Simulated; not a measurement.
# Si3C2Y2, PBE: a self-consistent calculation at fixed positions

Program: an electronic-structure code (development build), plane waves with its own PAW datasets. The cell is a known structure type with other elements put in, at an estimated volume. It was generated, and needn't be a real material.

## Input

Lengths are in Å, energies in eV and positions fractional. Keys for the starting density, mixing and convergence are left out.

```yaml
crystal:
  lattice:
    - [3.706233, 0.0, 0.0]
    - [1.853117, -7.491381, 0.0]
    - [0.0, 0.0, -3.952227]
  atoms:
    - { symbol: Si, position: [0.0, 0.0, 0.0] }
    - { symbol: C, position: [0.1048, 0.7904, 0.0] }
    - { symbol: C, position: [0.8952, 0.2096, 0.0] }
    - { symbol: Si, position: [0.2175, 0.565, 0.0] }
    - { symbol: Si, position: [0.7825, 0.435, 0.0] }
    - { symbol: "Y", position: [0.36452, 0.27096, 0.5] }
    - { symbol: "Y", position: [0.63548, 0.72904, 0.5] }
kpoints:
  mp_grid: { grid: [5, 3, 5], shift: [0.5, 0.0, 0.0] }
magnetization:
  spin_polarized: false
scf:
  occupations: { method: methfessel_paxton, width: 0.1122 }
  lower_state_search: "off"
hamiltonian:
  pseudopotentials: { kind: paw }
  xc: pbe
basis:
  ecutwfc: 420
```

## Result

- Free energy: -10105.0403 eV per cell, -1443.5772 eV per atom (its zero depends on the PAW datasets)
- Energy extrapolated to zero smearing: -10105.0398 eV per cell
- Valence electrons: 42
- k-points at the start of the run: 24
- Spin: not polarised

Electrons near each atom are the smooth valence density's integral over a sphere (radii in Å: Si 1.40, C 1.06, Y 1.40). The spheres may overlap, only waves up to 11 Å⁻¹ are summed, and the values aren't ionic charges.

| Atom | Electrons |
|---|---|
| Si 1 | 4.93 |
| C 2 | 4.30 |
| C 3 | 4.30 |
| Si 4 | 4.72 |
| Si 5 | 4.72 |
| Y 6 | 8.94 |
| Y 7 | 8.94 |

Long-wave Fourier components of the smooth valence density, as its integral over the cell times exp(-iG·r), in electrons:

| h k l | d, Å | Re | Im |
|---|---|---|---|
| 0 1 0 | 7.491 | -3.48 | 0.00 |
| 0 0 1 | 3.952 | -1.82 | 0.00 |
| 0 2 0 | 3.746 | -13.5 | 0.00 |
| 1 0 0 | 3.598 | -1.54 | 0.00 |
| 1 1 0 | 3.598 | -1.54 | 0.00 |
| 0 1 1 | 3.496 | 1.64 | 0.00 |
| 0 1 -1 | 3.496 | 1.64 | 0.00 |
| 1 2 0 | 2.976 | 6.60 | 0.00 |
| 1 -1 0 | 2.976 | 6.61 | 0.00 |
| 0 2 1 | 2.719 | 6.90 | 0.00 |
| 0 2 -1 | 2.719 | 6.90 | 0.00 |
| 1 0 1 | 2.660 | 10.4 | 0.00 |
| 1 0 -1 | 2.660 | 10.4 | 0.00 |
| 1 1 1 | 2.660 | 10.4 | 0.00 |

This state isn't known to be the ground state.
